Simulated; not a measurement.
# RbIS3, RPBE: a self-consistent calculation at fixed positions

Program: an electronic-structure code (development build), plane waves with its own PAW datasets. The cell is a known structure type with other elements put in, at an estimated volume. It was generated, and needn't be a real material.

## Input

Lengths are in Å, energies in eV and positions fractional. Keys for the starting density, mixing and convergence are left out.

```yaml
crystal:
  lattice:
    - [5.062259, 0.0, 0.0]
    - [0.0, 5.062259, 0.0]
    - [0.0, 0.0, 5.062259]
  atoms:
    - { symbol: Rb, position: [0.0, 0.0, 0.0] }
    - { symbol: I, position: [0.5, 0.5, 0.5] }
    - { symbol: S, position: [0.0, 0.0, 0.5] }
    - { symbol: S, position: [0.5, 0.0, 0.0] }
    - { symbol: S, position: [0.0, 0.5, 0.0] }
kpoints:
  mp_grid: { grid: [4, 4, 4], shift: [0.5, 0.5, 0.5] }
magnetization:
  spin_polarized: false
scf:
  occupations: { method: fermi_dirac }
  lower_state_search: "off"
hamiltonian:
  pseudopotentials: { kind: paw }
  xc: rpbe
basis:
  ecutwfc: 420
```

## Result

- Free energy: -13504.2886 eV per cell, -2700.8577 eV per atom (its zero depends on the PAW datasets)
- Energy extrapolated to zero smearing: -13504.1358 eV per cell
- Valence electrons: 44
- k-points at the start of the run: 4
- Spin: not polarised

Electrons near each atom are the smooth valence density's integral over a sphere (radii in Å: Rb 1.40, I 1.40, S 1.32). The spheres may overlap, only waves up to 11 Å⁻¹ are summed, and the values aren't ionic charges.

| Atom | Electrons |
|---|---|
| Rb 1 | 7.90 |
| I 2 | 14.79 |
| S 3 | 5.05 |
| S 4 | 5.05 |
| S 5 | 5.05 |

Long-wave Fourier components of the smooth valence density, as its integral over the cell times exp(-iG·r), in electrons:

| h k l | d, Å | Re | Im |
|---|---|---|---|
| 0 0 1 | 5.062 | -2.82 | 0.00 |
| 0 1 0 | 5.062 | -2.82 | 0.00 |
| 1 0 0 | 5.062 | -2.82 | 0.00 |
| 0 1 1 | 3.580 | 13.1 | 0.00 |
| 0 1 -1 | 3.580 | 13.1 | 0.00 |
| 1 0 1 | 3.580 | 13.1 | 0.00 |
| 1 0 -1 | 3.580 | 13.1 | 0.00 |
| 1 1 0 | 3.580 | 13.1 | 0.00 |
| 1 -1 0 | 3.580 | 13.1 | 0.00 |
| 1 1 1 | 2.923 | -13.1 | 0.00 |
| 1 1 -1 | 2.923 | -13.1 | 0.00 |
| 1 -1 1 | 2.923 | -13.1 | 0.00 |
| 1 -1 -1 | 2.923 | -13.1 | 0.00 |
| 0 0 2 | 2.531 | 17.1 | 0.00 |

This state isn't known to be the ground state.
